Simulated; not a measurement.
# HgPd2I4, r2SCAN: a self-consistent calculation at fixed positions

Program: an electronic-structure code (development build), plane waves with its own PAW datasets. The cell is a known structure type with other elements put in, at an estimated volume. It was generated, and needn't be a real material.

## Input

Lengths are in Å, energies in eV and positions fractional. Keys for the starting density, mixing and convergence are left out.

```yaml
crystal:
  lattice:
    - [0.0, 6.227712, 0.0]
    - [6.227712, 0.0, 0.0]
    - [3.113856, 3.113856, -6.22722]
  atoms:
    - { symbol: Hg, position: [0.0, 0.0, 0.0] }
    - { symbol: Pd, position: [0.5, 0.5, 0.0] }
    - { symbol: I, position: [0.37, 0.39, 0.74] }
    - { symbol: I, position: [0.61, 0.11, 0.26] }
    - { symbol: I, position: [0.89, 0.87, 0.74] }
    - { symbol: I, position: [0.13, 0.63, 0.26] }
    - { symbol: Pd, position: [0.75, 0.25, 0.5] }
kpoints:
  mp_grid: { grid: [3, 3, 3], shift: [0.0, 0.0, 0.5] }
magnetization:
  spin_polarized: false
scf:
  occupations: { method: fermi_dirac }
  lower_state_search: "off"
hamiltonian:
  pseudopotentials: { kind: paw }
  xc: r2scan
basis:
  ecutwfc: 500
```

## Result

- Free energy: -57911.7957 eV per cell, -8273.1137 eV per atom (its zero depends on the PAW datasets)
- Energy extrapolated to zero smearing: -57911.6836 eV per cell
- Valence electrons: 124
- k-points at the start of the run: 6
- Spin: not polarised

Electrons near each atom are the smooth valence density's integral over a sphere (radii in Å: Hg 1.40, Pd 1.40, I 1.40). The spheres may overlap, only waves up to 11 Å⁻¹ are summed, and the values aren't ionic charges.

| Atom | Electrons |
|---|---|
| Hg 1 | 18.66 |
| Pd 2 | 17.18 |
| I 3 | 15.10 |
| I 4 | 15.10 |
| I 5 | 15.10 |
| I 6 | 15.10 |
| Pd 7 | 17.18 |

Long-wave Fourier components of the smooth valence density, as its integral over the cell times exp(-iG·r), in electrons:

| h k l | d, Å | Re | Im |
|---|---|---|---|
| 0 0 1 | 6.227 | 13.9 | 0.00 |
| 0 1 0 | 5.570 | 1.40 | -13.1 |
| 0 1 1 | 5.570 | 1.40 | 13.1 |
| 1 0 0 | 5.570 | 1.40 | 13.1 |
| 1 0 1 | 5.570 | 1.40 | -13.1 |
| 1 1 1 | 4.404 | 15.4 | 0.00 |
| 1 -1 0 | 4.404 | 15.4 | 0.00 |
| 1 1 0 | 3.595 | 40.6 | 46.0 |
| 1 1 2 | 3.595 | 40.6 | -46.0 |
| 1 -1 1 | 3.595 | 40.6 | 46.0 |
| 1 -1 -1 | 3.595 | 40.6 | -46.0 |
| 0 1 2 | 3.454 | 0.94 | -14.6 |
| 0 1 -1 | 3.454 | 0.94 | 14.6 |
| 1 0 2 | 3.454 | 0.94 | 14.6 |

This state isn't known to be the ground state.
